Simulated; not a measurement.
# InScPd2, PBEsol with spin-orbit coupling: a self-consistent calculation at fixed positions

Program: an electronic-structure code (development build), plane waves with its own PAW datasets. The cell is a known structure type with other elements put in, then strained and with its atoms displaced. It was generated, and needn't be a real material.

## Input

Lengths are in Å, energies in eV and positions fractional. Keys for the starting density, mixing and convergence are left out.

```yaml
crystal:
  lattice:
    - [-0.006483, 3.302478, 3.300126]
    - [3.296719, -0.005774, 3.299418]
    - [3.291251, 3.296302, -0.000307]
  atoms:
    - { symbol: In, position: [0.518367, 0.522184, 0.441482] }
    - { symbol: Sc, position: [0.057673, 0.96329, 0.956523] }
    - { symbol: Pd, position: [0.226019, 0.246029, 0.250936], spin: 1, spin_axis: [0.70656, 0.70765, -7.0e-05] }
    - { symbol: Pd, position: [0.691185, 0.714941, 0.760907], spin: 1, spin_axis: [0.70656, 0.70765, -7.0e-05] }
kpoints:
  mp_grid: { grid: [5, 5, 5], shift: [0.5, 0.0, 0.5] }
magnetization:
  noncollinear: true
  spin_orbit: true
scf:
  occupations: { method: cold, width: 0.0334 }
hamiltonian:
  pseudopotentials: { kind: paw_fr }
  xc: pbesol
basis:
  ecutwfc: 420
```

## Result

- Free energy: -21458.7744 eV per cell, -5364.6936 eV per atom (its zero depends on the PAW datasets)
- Energy extrapolated to zero smearing: -21458.7742 eV per cell
- Valence electrons: 60
- k-points at the start of the run: 125
- Spin: spinor wavefunctions, with every site's spin moment under 0.01 μB

Electrons near each atom are the smooth valence density's integral over a sphere (radii in Å: In 1.40, Sc 1.40, Pd 1.40). The spheres may overlap, only waves up to 11 Å⁻¹ are summed, and the values aren't ionic charges.

| Atom | Electrons |
|---|---|
| In 1 | 11.65 |
| Sc 2 | 9.67 |
| Pd 3 | 17.34 |
| Pd 4 | 17.40 |

Long-wave Fourier components of the smooth valence density, as its integral over the cell times exp(-iG·r), in electrons:

| h k l | d, Å | Re | Im |
|---|---|---|---|
| 1 0 0 | 3.815 | -4.88 | -2.42 |
| 0 1 0 | 3.814 | -4.30 | 2.65 |
| 0 0 1 | 3.806 | -0.36 | -1.26 |
| 1 1 1 | 3.805 | 2.95 | 1.66 |
| 1 0 1 | 3.302 | -9.66 | -4.11 |
| 1 1 0 | 3.300 | -8.02 | -12.2 |
| 0 1 1 | 3.297 | -11.0 | 3.05 |
| 1 -1 0 | 2.337 | 27.8 | -0.08 |
| 2 1 1 | 2.334 | 24.9 | 8.83 |
| 0 1 -1 | 2.334 | 27.7 | -0.15 |
| 1 0 -1 | 2.333 | 26.2 | -0.30 |
| 1 2 1 | 2.332 | 25.9 | 9.51 |
| 1 1 2 | 2.329 | 26.7 | 10.1 |
| 2 0 1 | 1.993 | 1.40 | -1.10 |

This state isn't known to be the ground state.
